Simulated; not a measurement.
# NiMn3Te, a composed functional: a self-consistent calculation at fixed positions

Program: an electronic-structure code (development build), plane waves with its own PAW datasets. The cell is a known structure type with other elements put in, at an estimated volume. It was generated, and needn't be a real material.

## Input

Lengths are in Å, energies in eV and positions fractional. Keys for the starting density, mixing and convergence are left out.

```yaml
crystal:
  lattice:
    - [4.378435, 0.0, 0.0]
    - [0.0, 4.378435, 0.0]
    - [0.0, 0.0, 4.378435]
  atoms:
    - { symbol: Ni, position: [0.0, 0.0, 0.0] }
    - { symbol: Mn, position: [0.0, 0.5, 0.5] }
    - { symbol: Mn, position: [0.5, 0.0, 0.5] }
    - { symbol: Mn, position: [0.5, 0.5, 0.0] }
    - { symbol: Te, position: [0.5, 0.5, 0.5] }
kpoints:
  mp_grid: { grid: [3, 3, 3], shift: [0, 0, 0] }
magnetization:
  spin_polarized: false
scf:
  occupations: { method: fermi_dirac }
hamiltonian:
  pseudopotentials: { kind: paw }
  xc:
    exchange: pbe
    correlation: pbe
    exx: { coeff: 0.447, omega: 0.177 }
basis:
  ecutwfc: 420
```

## Result

The hybrid ran on the mesh above. Its free energy and density were then corrected to a 4×4×4 mesh, by adding the change that a PBE run showed between the two meshes.

- Free energy: -24497.9431 eV per cell, -4899.5886 eV per atom (its zero depends on the PAW datasets)
- Valence electrons: 79
- k-points at the start of the run: 4
- Spin: not polarised

Electrons near each atom are the smooth valence density's integral over a sphere (radii in Å: Ni 1.38, Mn 1.40, Te 1.40). The spheres may overlap, only waves up to 11 Å⁻¹ are summed, and the values aren't ionic charges.

| Atom | Electrons |
|---|---|
| Ni 1 | 17.21 |
| Mn 2 | 14.87 |
| Mn 3 | 14.87 |
| Mn 4 | 14.87 |
| Te 5 | 15.65 |

Long-wave Fourier components of the smooth valence density, as its integral over the cell times exp(-iG·r), in electrons:

| h k l | d, Å | Re | Im |
|---|---|---|---|
| 0 0 1 | 4.378 | -8.76 | 0.00 |
| 0 1 0 | 4.378 | -8.76 | 0.00 |
| 1 0 0 | 4.378 | -8.76 | 0.00 |
| 0 1 1 | 3.096 | 13.0 | 0.00 |
| 0 1 -1 | 3.096 | 13.0 | 0.00 |
| 1 0 1 | 3.096 | 13.0 | 0.00 |
| 1 0 -1 | 3.096 | 13.0 | 0.00 |
| 1 1 0 | 3.096 | 13.0 | 0.00 |
| 1 -1 0 | 3.096 | 13.0 | 0.00 |
| 1 1 1 | 2.528 | 32.3 | 0.00 |
| 1 1 -1 | 2.528 | 32.3 | 0.00 |
| 1 -1 1 | 2.528 | 32.3 | 0.00 |
| 1 -1 -1 | 2.528 | 32.3 | 0.00 |
| 0 0 2 | 2.189 | 42.9 | 0.00 |

This state isn't known to be the ground state.
